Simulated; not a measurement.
# LuLi, a composed functional: a self-consistent calculation at fixed positions

Program: an electronic-structure code (development build), plane waves with its own PAW datasets. The cell is a known structure type with other elements put in, at an estimated volume. It was generated, and needn't be a real material.

## Input

Lengths are in Å, energies in eV and positions fractional. Keys for the starting density, mixing and convergence are left out.

```yaml
crystal:
  lattice:
    - [0.0, 2.918464, 2.918464]
    - [2.918464, 0.0, 2.918464]
    - [2.918464, 2.918464, 0.0]
  atoms:
    - { symbol: Lu, position: [0.0, 0.0, 0.0] }
    - { symbol: Li, position: [0.5, 0.5, 0.5] }
kpoints:
  mp_grid: { grid: [3, 3, 3], shift: [0, 0, 0] }
magnetization:
  spin_polarized: false
scf:
  occupations: { method: fermi_dirac }
hamiltonian:
  pseudopotentials: { kind: paw }
  xc: { exchange: pbesol, correlation: pbesol, exx: { coeff: 0.106 } }
basis:
  ecutwfc: 420
```

## Result

The hybrid ran on the mesh above. Its free energy and density were then corrected to a 5×5×5 mesh, by adding the change that a PBEsol run showed between the two meshes.

- Free energy: -14826.7790 eV per cell, -7413.3895 eV per atom (its zero depends on the PAW datasets)
- Valence electrons: 28
- k-points at the start of the run: 4
- Spin: not polarised

Electrons near each atom are the smooth valence density's integral over a sphere (radii in Å: Lu 1.40, Li 1.40). The spheres may overlap, only waves up to 11 Å⁻¹ are summed, and the values aren't ionic charges.

| Atom | Electrons |
|---|---|
| Lu 1 | 22.66 |
| Li 2 | 2.83 |

Long-wave Fourier components of the smooth valence density, as its integral over the cell times exp(-iG·r), in electrons:

| h k l | d, Å | Re | Im |
|---|---|---|---|
| 0 1 0 | 3.370 | 16.2 | 0.00 |
| 1 0 0 | 3.370 | 16.2 | 0.00 |
| 1 1 1 | 3.370 | 16.2 | 0.00 |
| 0 0 1 | 3.370 | 16.2 | 0.00 |
| 0 1 1 | 2.918 | 18.5 | 0.00 |
| 1 0 1 | 2.918 | 18.5 | 0.00 |
| 1 1 0 | 2.918 | 18.5 | 0.00 |
| 1 -1 0 | 2.064 | 14.5 | 0.00 |
| 0 1 -1 | 2.064 | 14.5 | 0.00 |
| 1 0 -1 | 2.064 | 14.5 | 0.00 |
| 1 2 1 | 2.064 | 14.5 | 0.00 |
| 2 1 1 | 2.064 | 14.5 | 0.00 |
| 1 1 2 | 2.064 | 14.5 | 0.00 |
| 1 -1 1 | 1.760 | 9.52 | 0.00 |

This state isn't known to be the ground state.
